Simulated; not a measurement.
# S4Tl3, a composed functional: a self-consistent calculation at fixed positions

Program: an electronic-structure code (development build), plane waves with its own PAW datasets. The cell is a crystal's, with a point defect. It was generated, and needn't be a real material.

## Input

Lengths are in Å, energies in eV and positions fractional. Keys for the starting density, mixing and convergence are left out.

```yaml
crystal:
  lattice:
    - [-3.783407, 3.773332, 3.781463]
    - [3.748457, -3.663759, 3.63694]
    - [3.75661, 3.636962, -3.671889]
  atoms:
    - { symbol: S, position: [0.390827, 0.282922, 0.368222] }
    - { symbol: S, position: [0.705532, 0.001024, 0.989262] }
    - { symbol: S, position: [0.967221, 0.968281, 0.655427] }
    - { symbol: S, position: [0.955697, 0.61, 0.909244] }
    - { symbol: Tl, position: [0.94082, 0.479066, 0.449308] }
    - { symbol: Tl, position: [0.528427, 0.998863, 0.492313] }
    - { symbol: Tl, position: [0.527139, 0.460252, 0.96406] }
kpoints:
  mp_grid: { grid: [4, 4, 4], shift: [0.5, 0.5, 0.5] }
magnetization:
  spin_polarized: false
scf:
  occupations: { method: fermi_dirac, width: 0.0719 }
  lower_state_search: "off"
hamiltonian:
  pseudopotentials: { kind: paw }
  xc: { exchange: pbe, correlation: lda }
basis:
  ecutwfc: 420
```

## Result

- Free energy: -38293.4761 eV per cell, -5470.4966 eV per atom (its zero depends on the PAW datasets)
- Energy extrapolated to zero smearing: -38293.4125 eV per cell
- Valence electrons: 63
- k-points at the start of the run: 32
- Spin: not polarised

Electrons near each atom are the smooth valence density's integral over a sphere (radii in Å: S 1.32, Tl 1.40). The spheres may overlap, only waves up to 11 Å⁻¹ are summed, and the values aren't ionic charges.

| Atom | Electrons |
|---|---|
| S 1 | 5.10 |
| S 2 | 5.00 |
| S 3 | 4.99 |
| S 4 | 5.04 |
| Tl 5 | 11.17 |
| Tl 6 | 11.19 |
| Tl 7 | 11.17 |

Long-wave Fourier components of the smooth valence density, as its integral over the cell times exp(-iG·r), in electrons:

| h k l | d, Å | Re | Im |
|---|---|---|---|
| 1 0 0 | 5.320 | -6.47 | 11.0 |
| 1 0 -1 | 5.299 | -3.36 | -0.65 |
| 1 -1 0 | 5.290 | -6.25 | -7.02 |
| 0 0 1 | 5.254 | -7.03 | 1.81 |
| 0 1 0 | 5.251 | -5.17 | -4.53 |
| 0 1 -1 | 5.165 | -4.87 | 0.47 |
| 1 -1 -1 | 3.752 | 17.0 | -4.94 |
| 1 1 -1 | 3.708 | 20.1 | -1.88 |
| 1 -1 1 | 3.704 | 16.6 | 3.82 |
| 2 -1 -1 | 3.083 | -8.30 | 2.49 |
| 2 0 -1 | 3.076 | -9.47 | -9.28 |
| 2 -1 0 | 3.074 | -8.31 | -6.02 |
| 1 1 0 | 3.050 | -8.09 | 5.38 |
| 1 0 1 | 3.050 | -6.40 | 3.18 |

This state isn't known to be the ground state.
